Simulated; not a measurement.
# Ge4Ni4Y4, a composed functional: a self-consistent calculation at fixed positions

Program: an electronic-structure code (development build), plane waves with its own PAW datasets. The cell is a known structure type with other elements put in, then strained and with its atoms displaced. It was generated, and needn't be a real material.

## Input

Lengths are in Å, energies in eV and positions fractional. Keys for the starting density, mixing and convergence are left out.

```yaml
crystal:
  lattice:
    - [6.976641, -0.020131, 0.034375]
    - [-0.01254, 4.3604, 0.008892]
    - [0.037018, 0.015372, 7.392703]
  atoms:
    - { symbol: Ge, position: [0.306941, 0.264997, 0.433165] }
    - { symbol: Ge, position: [0.204161, 0.782787, 0.904929] }
    - { symbol: Ge, position: [0.78823, 0.302866, 0.0938] }
    - { symbol: Ge, position: [0.72405, 0.794212, 0.597476] }
    - { symbol: Ni, position: [0.183328, 0.239253, 0.081753] }
    - { symbol: Ni, position: [0.307591, 0.785466, 0.581932] }
    - { symbol: Ni, position: [0.702606, 0.243171, 0.424329] }
    - { symbol: Ni, position: [0.821412, 0.734287, 0.922631] }
    - { symbol: "Y", position: [0.998912, 0.21415, 0.716263] }
    - { symbol: "Y", position: [0.52406, 0.767908, 0.208679] }
    - { symbol: "Y", position: [0.505149, 0.225752, 0.779859] }
    - { symbol: "Y", position: [0.001481, 0.751579, 0.31697] }
kpoints:
  mp_grid: { grid: [3, 4, 3], shift: [0.0, 0.0, 0.5] }
magnetization:
  spin_polarized: false
scf:
  occupations: { method: fermi_dirac, width: 0.0291 }
  lower_state_search: "off"
hamiltonian:
  pseudopotentials: { kind: paw }
  xc:
    exchange: { pbe: { weight: 1.0, kappa: 0.87, mu: 0.1674 } }
    correlation: { pbe: { weight: 1.0, beta: 0.041 } }
basis:
  ecutwfc: 420
```

## Result

- Free energy: -55727.5342 eV per cell, -4643.9612 eV per atom (its zero depends on the PAW datasets)
- Energy extrapolated to zero smearing: -55727.5236 eV per cell
- Valence electrons: 172
- k-points at the start of the run: 19
- Spin: not polarised

Electrons near each atom are the smooth valence density's integral over a sphere (radii in Å: Ge 1.40, Ni 1.38, Y 1.40). The spheres may overlap, only waves up to 11 Å⁻¹ are summed, and the values aren't ionic charges.

| Atom | Electrons |
|---|---|
| Ge 1 | 13.12 |
| Ge 2 | 13.12 |
| Ge 3 | 13.18 |
| Ge 4 | 13.22 |
| Ni 5 | 17.52 |
| Ni 6 | 17.73 |
| Ni 7 | 17.70 |
| Ni 8 | 17.72 |
| Y 9 | 8.97 |
| Y 10 | 8.90 |
| Y 11 | 8.94 |
| Y 12 | 8.91 |

Long-wave Fourier components of the smooth valence density, as its integral over the cell times exp(-iG·r), in electrons:

| h k l | d, Å | Re | Im |
|---|---|---|---|
| 0 0 1 | 7.392 | -2.70 | 3.23 |
| 1 0 0 | 6.976 | 3.53 | 2.64 |
| 1 0 1 | 5.099 | 26.1 | 1.22 |
| 1 0 -1 | 5.049 | 20.4 | -0.08 |
| 0 1 0 | 4.360 | 8.06 | -0.22 |
| 0 1 1 | 3.763 | -32.0 | 8.67 |
| 0 1 -1 | 3.749 | 19.1 | -5.75 |
| 1 -1 0 | 3.707 | -2.01 | -8.74 |
| 0 0 2 | 3.696 | 29.4 | -1.83 |
| 1 1 0 | 3.688 | -2.16 | -3.76 |
| 2 0 0 | 3.488 | -53.7 | 2.43 |
| 1 -1 1 | 3.316 | 16.3 | -4.81 |
| 1 1 1 | 3.312 | -15.8 | -8.94 |
| 1 -1 -1 | 3.312 | 11.9 | -5.49 |

This state isn't known to be the ground state.
